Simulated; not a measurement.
# H2Cr, PBE: a self-consistent calculation at fixed positions

Program: an electronic-structure code (development build), plane waves with its own PAW datasets. The cell is strained, with displaced atoms. It was generated, and needn't be a real material.

## Input

Lengths are in Å, energies in eV and positions fractional. Keys for the starting density, mixing and convergence are left out.

```yaml
crystal:
  lattice:
    - [-0.04454, 1.920116, 1.938116]
    - [1.966529, -0.023405, 1.916982]
    - [1.941505, 1.873958, 0.001618]
  atoms:
    - { symbol: H, position: [0.237631, 0.282768, 0.22661] }
    - { symbol: H, position: [0.737666, 0.757985, 0.764824] }
    - { symbol: Cr, position: [0.991171, 0.979112, 0.044149] }
kpoints:
  mp_grid: { grid: [8, 8, 8], shift: [0.0, 0.5, 0.5] }
magnetization:
  spin_polarized: false
scf:
  occupations: { method: fermi_dirac }
  lower_state_search: "off"
hamiltonian:
  pseudopotentials: { kind: paw }
  xc: pbe
basis:
  ecutwfc: 420
```

## Result

- Free energy: -3408.8615 eV per cell, -1136.2872 eV per atom (its zero depends on the PAW datasets)
- Energy extrapolated to zero smearing: -3408.8321 eV per cell
- Valence electrons: 16
- k-points at the start of the run: 256
- Spin: not polarised

Electrons near each atom are the smooth valence density's integral over a sphere (radii in Å: H 0.66, Cr 1.40). The spheres may overlap, only waves up to 11 Å⁻¹ are summed, and the values aren't ionic charges.

| Atom | Electrons |
|---|---|
| H 1 | 0.87 |
| H 2 | 0.87 |
| Cr 3 | 14.68 |

Long-wave Fourier components of the smooth valence density, as the integral over the cell of the density times exp(-iG·r), in electrons:

| h k l | d, Å | Re | Im |
|---|---|---|---|
| 1 0 0 | 2.279 | 7.55 | 0.42 |
| 0 1 0 | 2.246 | 7.29 | 0.99 |
| 1 1 1 | 2.211 | 7.23 | -0.66 |
| 0 0 1 | 2.208 | 7.14 | -2.01 |
| 0 1 1 | 1.975 | 5.56 | -0.86 |
| 1 1 0 | 1.927 | 5.36 | 1.23 |
| 1 0 1 | 1.908 | 5.27 | -1.48 |
| 1 -1 0 | 1.397 | 4.40 | -0.19 |
| 1 0 -1 | 1.386 | 4.14 | 1.28 |
| 1 2 1 | 1.373 | 4.25 | 0.08 |
| 2 1 1 | 1.363 | 4.22 | -0.10 |
| 1 1 2 | 1.348 | 3.87 | -1.31 |
| 0 1 -1 | 1.348 | 3.81 | 1.37 |
| 1 -1 -1 | 1.201 | 2.79 | 0.57 |

This state isn't known to be the ground state. Spin polarisation was switched off, and a magnetic state may lie much lower.
